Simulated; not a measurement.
# Er3Sb, PBE: a self-consistent calculation at fixed positions

Program: an electronic-structure code (development build), plane waves with its own PAW datasets. The cell is a known structure type with other elements put in, then strained and with its atoms displaced. It was generated, and needn't be a real material.

## Input

Lengths are in Å, energies in eV and positions fractional. Keys for the starting density, mixing and convergence are left out.

```yaml
crystal:
  lattice:
    - [-0.002152, 3.889892, 3.908187]
    - [3.918014, -0.005387, 3.911421]
    - [3.934032, 3.909144, -0.021405]
  atoms:
    - { symbol: Er, position: [0.274569, 0.214286, 0.289674] }
    - { symbol: Er, position: [0.672731, 0.723734, 0.806] }
    - { symbol: Sb, position: [0.945736, 0.024214, 0.051544] }
    - { symbol: Er, position: [0.440473, 0.536579, 0.498456] }
kpoints:
  mp_grid: { grid: [4, 4, 4], shift: [0.5, 0.0, 0.5] }
magnetization:
  spin_polarized: false
scf:
  occupations: { method: fermi_dirac }
  lower_state_search: "off"
hamiltonian:
  pseudopotentials: { kind: paw }
  xc: pbe
basis:
  ecutwfc: 420
```

## Result

- Free energy: -42744.2364 eV per cell, -10686.0591 eV per atom (its zero depends on the PAW datasets)
- Energy extrapolated to zero smearing: -42743.4701 eV per cell
- Valence electrons: 81
- k-points at the start of the run: 32
- Spin: not polarised

Electrons near each atom are the smooth valence density's integral over a sphere (radii in Å: Er 1.40, Sb 1.40). The spheres may overlap, only waves up to 11 Å⁻¹ are summed, and the values aren't ionic charges.

| Atom | Electrons |
|---|---|
| Er 1 | 20.07 |
| Er 2 | 20.05 |
| Sb 3 | 13.09 |
| Er 4 | 20.10 |

Long-wave Fourier components of the smooth valence density, as its integral over the cell times exp(-iG·r), in electrons:

| h k l | d, Å | Re | Im |
|---|---|---|---|
| 0 0 1 | 4.544 | -5.04 | -4.46 |
| 0 1 0 | 4.520 | -4.81 | 2.53 |
| 1 0 0 | 4.514 | -16.8 | -4.50 |
| 1 1 1 | 4.511 | 2.39 | -3.78 |
| 0 1 1 | 3.927 | -7.36 | -5.10 |
| 1 1 0 | 3.920 | -2.91 | -6.95 |
| 1 0 1 | 3.902 | -5.76 | 10.9 |
| 1 0 -1 | 2.781 | 42.5 | 21.6 |
| 0 1 -1 | 2.774 | 45.8 | 11.3 |
| 1 1 2 | 2.773 | 47.3 | -7.89 |
| 1 2 1 | 2.768 | 47.7 | 3.43 |
| 1 -1 0 | 2.763 | 44.5 | 11.0 |
| 2 1 1 | 2.757 | 42.7 | 13.8 |
| 0 1 2 | 2.373 | -10.1 | -1.21 |

This state isn't known to be the ground state.
